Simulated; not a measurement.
# I2N2U2, PBE: a self-consistent calculation at fixed positions

Program: an electronic-structure code (development build), plane waves with its own PAW datasets. The cell matches entry 1537498 of the Crystallography Open Database, at 1.027 times its volume per atom.

## Input

Lengths are in Å, energies in eV and positions fractional. Keys for the starting density, mixing and convergence are left out.

```yaml
crystal:
  lattice:
    - [4.025465, 0.0, 0.0]
    - [0.0, 4.025465, 0.0]
    - [0.0, 0.0, 9.287827]
  atoms:
    - { symbol: I, position: [0.0, 0.5, 0.669] }
    - { symbol: I, position: [0.5, 0.0, 0.331] }
    - { symbol: "N", position: [0.0, 0.0, 0.0] }
    - { symbol: "N", position: [0.5, 0.5, 0.0] }
    - { symbol: U, position: [0.0, 0.5, 0.121] }
    - { symbol: U, position: [0.5, 0.0, 0.879] }
kpoints:
  mp_grid: { grid: [5, 5, 2], shift: [0.0, 0.0, 0.5] }
magnetization:
  spin_polarized: false
scf:
  occupations: { method: fermi_dirac }
  lower_state_search: "off"
hamiltonian:
  pseudopotentials: { kind: paw }
  xc: pbe
basis:
  ecutwfc: 420
```

## Result

- Free energy: -43982.0224 eV per cell, -7330.3371 eV per atom (its zero depends on the PAW datasets)
- Energy extrapolated to zero smearing: -43981.6935 eV per cell
- Valence electrons: 72
- k-points at the start of the run: 6
- Spin: not polarised

Electrons near each atom are the smooth valence density's integral over a sphere (radii in Å: I 1.40, N 1.02, U 1.40). The spheres may overlap, only waves up to 11 Å⁻¹ are summed, and the values aren't ionic charges.

| Atom | Electrons |
|---|---|
| I 1 | 15.10 |
| I 2 | 15.10 |
| N 3 | 4.97 |
| N 4 | 4.97 |
| U 5 | 10.99 |
| U 6 | 10.99 |

Long-wave Fourier components of the smooth valence density, as the integral over the cell of the density times exp(-iG·r), in electrons:

| h k l | d, Å | Re | Im |
|---|---|---|---|
| 0 0 1 | 9.288 | 12.2 | 0.00 |
| 0 0 2 | 4.644 | -4.24 | 0.00 |
| 0 1 1 | 3.693 | 0.00 | -10.7 |
| 0 1 -1 | 3.693 | 0.00 | 10.7 |
| 1 0 1 | 3.693 | 0.00 | 10.7 |
| 1 0 -1 | 3.693 | 0.00 | -10.7 |
| 0 0 3 | 3.096 | 20.3 | 0.00 |
| 0 1 2 | 3.042 | 0.00 | 28.7 |
| 0 1 -2 | 3.042 | 0.00 | -28.7 |
| 1 0 2 | 3.042 | 0.00 | -28.7 |
| 1 0 -2 | 3.042 | 0.00 | 28.7 |
| 1 1 0 | 2.846 | -22.5 | 0.00 |
| 1 -1 0 | 2.846 | -22.5 | 0.00 |
| 1 1 1 | 2.721 | 8.68 | 0.00 |

This state isn't known to be the ground state.
